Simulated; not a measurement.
# In3Tm3Pt3, r2SCAN +U: a self-consistent calculation at fixed positions

Program: an electronic-structure code (development build), plane waves with its own PAW datasets. The cell is a known structure type with other elements put in, then strained and with its atoms displaced. It was generated, and needn't be a real material.

## Input

Lengths are in Å, energies in eV and positions fractional. Keys for the starting density, mixing and convergence are left out.

```yaml
crystal:
  lattice:
    - [3.773246, 6.554196, -0.04281]
    - [-3.809585, 6.575177, 0.014184]
    - [-0.028948, -0.008394, 3.656484]
  atoms:
    - { symbol: In, position: [0.241391, 0.771578, 0.990288] }
    - { symbol: In, position: [0.747066, 0.995216, 0.985518] }
    - { symbol: In, position: [0.999267, 0.24791, 0.011297] }
    - { symbol: Tm, position: [0.57157, 0.430439, 0.517532] }
    - { symbol: Tm, position: [0.409897, 0.987485, 0.486934] }
    - { symbol: Tm, position: [0.989648, 0.577983, 0.47712] }
    - { symbol: Pt, position: [0.331254, 0.333735, 0.997503] }
    - { symbol: Pt, position: [0.677656, 0.664184, 0.97181] }
    - { symbol: Pt, position: [0.004717, 0.004476, 0.477684] }
kpoints:
  mp_grid: { grid: [3, 3, 5], shift: [0.0, 0.5, 0.5] }
magnetization:
  spin_polarized: false
scf:
  occupations: { method: gaussian, width: 0.0251 }
hamiltonian:
  pseudopotentials: { kind: paw }
  xc: r2scan
  hubbard:
    projectors: all-electron-ortho-atomic
    sites: [{ species: Tm, l: f, u_eff: 4.4 }]
basis:
  ecutwfc: 500
```

## Result

- Free energy: -93215.7198 eV per cell, -10357.3022 eV per atom (its zero depends on the PAW datasets)
- Energy extrapolated to zero smearing: -93215.7164 eV per cell
- Valence electrons: 162
- k-points at the start of the run: 23
- Spin: not polarised

Electrons near each atom are the smooth valence density's integral over a sphere (radii in Å: In 1.40, Tm 1.40, Pt 1.40). The spheres may overlap, only waves up to 11 Å⁻¹ are summed, and the values aren't ionic charges.

| Atom | Electrons |
|---|---|
| In 1 | 11.80 |
| In 2 | 11.66 |
| In 3 | 11.79 |
| Tm 4 | 20.90 |
| Tm 5 | 20.94 |
| Tm 6 | 20.95 |
| Pt 7 | 17.08 |
| Pt 8 | 17.18 |
| Pt 9 | 17.40 |

Eigenvalues of the Hubbard occupation matrices (for one spin):

- Tm 4 4f: 0.26 1.00 1.00 1.00 1.00 1.00 1.00
- Tm 5 4f: 0.27 1.00 1.00 1.00 1.00 1.00 1.00
- Tm 6 4f: 0.26 1.00 1.00 1.00 1.00 1.00 1.00

Long-wave Fourier components of the smooth valence density, as its integral over the cell times exp(-iG·r), in electrons:

| h k l | d, Å | Re | Im |
|---|---|---|---|
| 0 1 0 | 6.582 | -3.70 | 2.30 |
| 1 1 0 | 6.565 | -4.73 | -5.69 |
| 1 0 0 | 6.550 | -2.62 | -0.76 |
| 1 2 0 | 3.800 | 12.9 | -17.0 |
| 1 -1 0 | 3.791 | 11.0 | -15.9 |
| 2 1 0 | 3.781 | 3.82 | 9.52 |
| 0 0 1 | 3.656 | -12.7 | -0.62 |
| 0 2 0 | 3.291 | 28.7 | 3.20 |
| 2 2 0 | 3.282 | 25.1 | -0.29 |
| 2 0 0 | 3.275 | 23.9 | 3.11 |
| 1 0 -1 | 3.214 | 1.62 | 7.14 |
| 0 1 1 | 3.211 | -2.12 | -4.65 |
| 1 1 -1 | 3.200 | -4.78 | 1.16 |
| 1 1 1 | 3.188 | -3.98 | 6.32 |

This state isn't known to be the ground state.
